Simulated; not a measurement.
# Li6Cs2Ir, r2SCAN0: a self-consistent calculation at fixed positions

Program: an electronic-structure code (development build), plane waves with its own PAW datasets. The cell is a known structure type with other elements put in, at an estimated volume. It was generated, and needn't be a real material.

## Input

Lengths are in Å, energies in eV and positions fractional. Keys for the starting density, mixing and convergence are left out.

```yaml
crystal:
  lattice:
    - [6.100794, 0.0, 0.0]
    - [-3.050397, 5.283445, 0.0]
    - [0.0, 0.0, 4.90125]
  atoms:
    - { symbol: Li, position: [0.1626, 0.8374, 0.226] }
    - { symbol: Li, position: [0.1626, 0.3252, 0.226] }
    - { symbol: Li, position: [0.6748, 0.8374, 0.226] }
    - { symbol: Li, position: [0.8374, 0.1626, 0.774] }
    - { symbol: Li, position: [0.3252, 0.1626, 0.774] }
    - { symbol: Li, position: [0.8374, 0.6748, 0.774] }
    - { symbol: Cs, position: [0.3333, 0.6667, 0.7088] }
    - { symbol: Cs, position: [0.6667, 0.3333, 0.2912] }
    - { symbol: Ir, position: [0.0, 0.0, 0.0] }
kpoints:
  mp_grid: { grid: [2, 2, 3], shift: [0, 0, 0] }
magnetization:
  spin_polarized: false
scf:
  occupations: { method: fermi_dirac }
hamiltonian:
  pseudopotentials: { kind: paw }
  xc: r2scan0
basis:
  ecutwfc: 500
```

## Result

The hybrid ran on the mesh above. Its free energy and density were then corrected to a 4×4×4 mesh, by adding the change that an r2SCAN run showed between the two meshes.

- Free energy: -24538.4840 eV per cell, -2726.4982 eV per atom (its zero depends on the PAW datasets)
- Valence electrons: 53
- k-points at the start of the run: 6
- Spin: not polarised

Electrons near each atom are the smooth valence density's integral over a sphere (radii in Å: Li 1.40, Cs 1.40, Ir 1.40). The spheres may overlap, only waves up to 11 Å⁻¹ are summed, and the values aren't ionic charges.

| Atom | Electrons |
|---|---|
| Li 1 | 3.56 |
| Li 2 | 3.57 |
| Li 3 | 3.57 |
| Li 4 | 3.56 |
| Li 5 | 3.57 |
| Li 6 | 3.57 |
| Cs 7 | 6.76 |
| Cs 8 | 6.76 |
| Ir 9 | 16.56 |

Long-wave Fourier components of the smooth valence density, as its integral over the cell times exp(-iG·r), in electrons:

| h k l | d, Å | Re | Im |
|---|---|---|---|
| 0 1 0 | 5.283 | 11.4 | 0.00 |
| 1 0 0 | 5.283 | 11.4 | 0.00 |
| 1 -1 0 | 5.283 | 11.4 | 0.00 |
| 0 0 1 | 4.901 | 13.7 | 0.00 |
| 0 1 1 | 3.593 | 9.82 | 0.00 |
| 0 1 -1 | 3.593 | 16.5 | 0.00 |
| 1 0 1 | 3.593 | 16.5 | 0.00 |
| 1 0 -1 | 3.593 | 9.82 | 0.00 |
| 1 -1 1 | 3.593 | 9.86 | 0.00 |
| 1 -1 -1 | 3.593 | 16.5 | 0.00 |
| 1 1 0 | 3.050 | 12.8 | 0.00 |
| 1 -2 0 | 3.050 | 12.9 | 0.00 |
| 2 -1 0 | 3.050 | 12.9 | 0.00 |
| 0 2 0 | 2.642 | 1.44 | 0.00 |

This state isn't known to be the ground state.
